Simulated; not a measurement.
# Pt4Si4Nd2, PBE: a self-consistent calculation at fixed positions

Program: an electronic-structure code (development build), plane waves with its own PAW datasets. The cell matches entry 1538221 of the Crystallography Open Database, at 1.046 times its volume per atom.

## Input

Lengths are in Å, energies in eV and positions fractional. Keys for the starting density, mixing and convergence are left out.

```yaml
crystal:
  lattice:
    - [0.0, 0.0, 9.92934444]
    - [4.29733199, 0.0, 0.0]
    - [0.0, 4.29733199, 0.0]
  atoms:
    - { symbol: Pt, position: [0.25, 0.0, 0.5] }
    - { symbol: Pt, position: [0.75, 0.5, 0.0] }
    - { symbol: Pt, position: [0.25, 0.5, 0.0] }
    - { symbol: Pt, position: [0.75, 0.0, 0.5] }
    - { symbol: Si, position: [0.375, 0.0, 0.0] }
    - { symbol: Si, position: [0.875, 0.5, 0.5] }
    - { symbol: Si, position: [0.125, 0.5, 0.5] }
    - { symbol: Si, position: [0.625, 0.0, 0.0] }
    - { symbol: Nd, position: [0.0, 0.0, 0.0], spin: 3.0 }
    - { symbol: Nd, position: [0.5, 0.5, 0.5], spin: 3.0 }
kpoints:
  mp_grid: { grid: [2, 4, 4], shift: [0.5, 0.0, 0.0] }
magnetization:
  spin_polarized: true
scf:
  occupations: { method: gaussian, width: 0.0204 }
hamiltonian:
  pseudopotentials: { kind: paw }
  xc: pbe
basis:
  ecutwfc: 420
```

## Result

- Free energy: -67306.9235 eV per cell, -6730.6923 eV per atom (its zero depends on the PAW datasets)
- Energy extrapolated to zero smearing: -67306.9226 eV per cell
- Valence electrons: 116
- k-points at the start of the run: 16 (the crystal's symmetry wasn't imposed)
- Spin: collinear
- Total spin moment of the cell: about 6.9 μB

Electrons near each atom are the smooth valence density's integral over a sphere (radii in Å: Pt 1.40, Si 1.40, Nd 1.40). The spheres may overlap, only waves up to 11 Å⁻¹ are summed, and the values aren't ionic charges. The spin moments are the program's own, from other spheres that don't overlap.

| Atom | Electrons | Spin moment, μB |
|---|---|---|
| Pt 1 | 17.15 | 0.04 |
| Pt 2 | 17.15 | 0.04 |
| Pt 3 | 17.15 | 0.04 |
| Pt 4 | 17.15 | 0.04 |
| Si 5 | 3.67 | 0.00 |
| Si 6 | 3.67 | 0.00 |
| Si 7 | 3.67 | 0.00 |
| Si 8 | 3.67 | 0.00 |
| Nd 9 | 11.52 | 3.24 |
| Nd 10 | 11.52 | 3.24 |

Long-wave Fourier components of the smooth valence density, as its integral over the cell times exp(-iG·r), in electrons:

| h k l | d, Å | Re | Im |
|---|---|---|---|
| 2 0 0 | 4.965 | -38.6 | 0.00 |
| 1 0 1 | 3.944 | 12.0 | 0.00 |
| 1 0 -1 | 3.944 | 12.0 | 0.00 |
| 1 1 0 | 3.944 | 12.0 | 0.00 |
| 1 -1 0 | 3.944 | 12.0 | 0.00 |
| 0 1 1 | 3.039 | -26.4 | 0.00 |
| 0 1 -1 | 3.039 | -26.4 | 0.00 |
| 3 0 1 | 2.622 | 12.6 | 0.00 |
| 3 0 -1 | 2.622 | 12.6 | 0.00 |
| 3 1 0 | 2.622 | 12.6 | 0.00 |
| 3 -1 0 | 2.622 | 12.6 | 0.00 |
| 2 1 1 | 2.592 | 47.8 | 0.00 |
| 2 1 -1 | 2.592 | 47.8 | 0.00 |
| 2 -1 1 | 2.592 | 47.8 | 0.00 |

This state isn't known to be the ground state. An open f shell has many self-consistent states, and a run often ends in a higher one.
